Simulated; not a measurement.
# LiYb2Ge, r2SCAN with spin-orbit coupling: a self-consistent calculation at fixed positions

Program: an electronic-structure code (development build), plane waves with its own PAW datasets. The cell is a known structure type with other elements put in, then strained and with its atoms displaced. It was generated, and needn't be a real material.

## Input

Lengths are in Å, energies in eV and positions fractional. Keys for the starting density, mixing and convergence are left out.

```yaml
crystal:
  lattice:
    - [-0.120405, 3.464135, 3.477887]
    - [3.530309, -0.115599, 3.473081]
    - [3.457039, 3.386059, -0.042329]
  atoms:
    - { symbol: Li, position: [0.512971, 0.494976, 0.506799] }
    - { symbol: Yb, position: [0.249818, 0.235855, 0.237458], spin: 1, spin_axis: [0.71438, 0.69971, -0.00875] }
    - { symbol: Yb, position: [0.754625, 0.731066, 0.758809], spin: 1, spin_axis: [0.71438, 0.69971, -0.00875] }
    - { symbol: Ge, position: [0.005784, 0.988012, 0.012141] }
kpoints:
  mp_grid: { grid: [4, 5, 5], shift: [0.0, 0.5, 0.5] }
magnetization:
  noncollinear: true
  spin_orbit: true
scf:
  occupations: { method: fermi_dirac, width: 0.0199 }
hamiltonian:
  pseudopotentials: { kind: paw_fr }
  xc: r2scan
basis:
  ecutwfc: 500
```

## Result

- Free energy: -32070.8919 eV per cell, -8017.7230 eV per atom (its zero depends on the PAW datasets)
- Energy extrapolated to zero smearing: -32070.8859 eV per cell
- Valence electrons: 65
- k-points at the start of the run: 100
- Spin: spinor wavefunctions
- Total spin moment of the cell: about (0.1, 0.1, 0.0) μB

Electrons near each atom are the smooth valence density's integral over a sphere (radii in Å: Li 1.40, Yb 1.40, Ge 1.40). The spheres may overlap, only waves up to 11 Å⁻¹ are summed, and the values aren't ionic charges. The spin moments are the program's own, under a smooth weight round each atom that overlaps its neighbours', so an atom can show some of a neighbour's spin and they needn't add up to the total.

| Atom | Electrons | Spin moment (x, y, z), μB |
|---|---|---|
| Li 1 | 2.78 | 0.00, 0.00, 0.00 |
| Yb 2 | 22.07 | 0.04, 0.04, 0.00 |
| Yb 3 | 22.06 | 0.04, 0.04, 0.00 |
| Ge 4 | 13.04 | 0.00, 0.00, 0.00 |

Long-wave Fourier components of the smooth valence density, as its integral over the cell times exp(-iG·r), in electrons:

| h k l | d, Å | Re | Im |
|---|---|---|---|
| 1 0 0 | 4.130 | 9.77 | -0.25 |
| 0 1 0 | 4.123 | 8.57 | 0.72 |
| 0 0 1 | 4.011 | 11.6 | -0.74 |
| 1 1 1 | 3.946 | 6.47 | -0.48 |
| 0 1 1 | 3.550 | -22.9 | -4.18 |
| 1 1 0 | 3.496 | -22.9 | -2.89 |
| 1 0 1 | 3.479 | -22.9 | -1.37 |
| 1 -1 0 | 2.556 | 39.7 | -4.64 |
| 1 0 -1 | 2.508 | 39.4 | -0.46 |
| 0 1 -1 | 2.480 | 38.8 | 4.07 |
| 1 2 1 | 2.474 | 38.4 | 6.11 |
| 2 1 1 | 2.452 | 38.5 | 1.59 |
| 1 1 2 | 2.419 | 37.9 | 2.01 |
| 1 -1 -1 | 2.173 | 7.13 | -0.27 |

This state isn't known to be the ground state.
